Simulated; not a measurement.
# Ir2LiO6Ag3, PBE: a self-consistent calculation at fixed positions

Program: an electronic-structure code (development build), plane waves with its own PAW datasets. The cell is a slab in vacuum. It was generated, and needn't be a real material.

## Input

Lengths are in Å, energies in eV and positions fractional. Keys for the starting density, mixing and convergence are left out.

```yaml
crystal:
  lattice:
    - [5.403138, 0.0, 0.0]
    - [0.976936, 6.560324, 0.0]
    - [0.0, 0.0, 12.987353]
  atoms:
    - { symbol: Ir, position: [0.586151, 0.092973, 0.190206] }
    - { symbol: Ir, position: [0.077186, 0.197818, 0.312042] }
    - { symbol: Li, position: [0.087846, 0.035133, 0.075984] }
    - { symbol: O, position: [0.295904, 0.883802, 0.245403] }
    - { symbol: O, position: [0.424106, 0.321692, 0.298973] }
    - { symbol: O, position: [0.774005, 0.986241, 0.324577] }
    - { symbol: O, position: [0.360295, 0.212319, 0.079345] }
    - { symbol: O, position: [0.872766, 0.240092, 0.171835] }
    - { symbol: O, position: [0.807315, 0.907756, 0.116979] }
    - { symbol: Ag, position: [0.368367, 0.487864, 0.002857] }
    - { symbol: Ag, position: [0.788082, 0.585216, 0.143861] }
    - { symbol: Ag, position: [0.358135, 0.608163, 0.241995] }
kpoints:
  mp_grid: { grid: [4, 3, 1], shift: [0.0, 0.0, 0.0] }
magnetization:
  spin_polarized: false
scf:
  occupations: { method: fermi_dirac }
  lower_state_search: "off"
hamiltonian:
  pseudopotentials: { kind: paw }
  xc: pbe
basis:
  ecutwfc: 420
```

## Result

- Free energy: -50235.9524 eV per cell, -4186.3294 eV per atom (its zero depends on the PAW datasets)
- Energy extrapolated to zero smearing: -50235.7961 eV per cell
- Valence electrons: 130
- k-points at the start of the run: 7
- Spin: not polarised

Electrons near each atom are the smooth valence density's integral over a sphere (radii in Å: Ir 1.40, Li 1.40, O 0.95, Ag 1.40). The spheres may overlap, only waves up to 11 Å⁻¹ are summed, and the values aren't ionic charges.

| Atom | Electrons |
|---|---|
| Ir 1 | 16.28 |
| Ir 2 | 15.44 |
| Li 3 | 3.11 |
| O 4 | 5.58 |
| O 5 | 5.56 |
| O 6 | 5.41 |
| O 7 | 5.59 |
| O 8 | 5.59 |
| O 9 | 5.66 |
| Ag 10 | 17.91 |
| Ag 11 | 17.94 |
| Ag 12 | 18.49 |

Long-wave Fourier components of the smooth valence density, as its integral over the cell times exp(-iG·r), in electrons:

| h k l | d, Å | Re | Im |
|---|---|---|---|
| 0 0 1 | 12.987 | 41.2 | -94.2 |
| 0 1 0 | 6.560 | -11.7 | -13.4 |
| 0 0 2 | 6.494 | -37.0 | -28.5 |
| 0 1 1 | 5.856 | -27.6 | -0.21 |
| 0 1 -1 | 5.856 | -9.50 | 5.31 |
| 1 0 0 | 5.344 | -18.6 | -6.84 |
| 1 0 1 | 4.942 | -13.3 | 9.58 |
| 1 0 -1 | 4.942 | -16.6 | -7.33 |
| 0 1 2 | 4.615 | -5.48 | 7.15 |
| 0 1 -2 | 4.615 | -23.3 | -4.26 |
| 1 1 0 | 4.479 | 8.40 | 11.6 |
| 0 0 3 | 4.329 | 0.64 | 16.1 |
| 1 1 1 | 4.234 | -0.03 | 9.57 |
| 1 1 -1 | 4.234 | 0.92 | 16.4 |

This state isn't known to be the ground state.
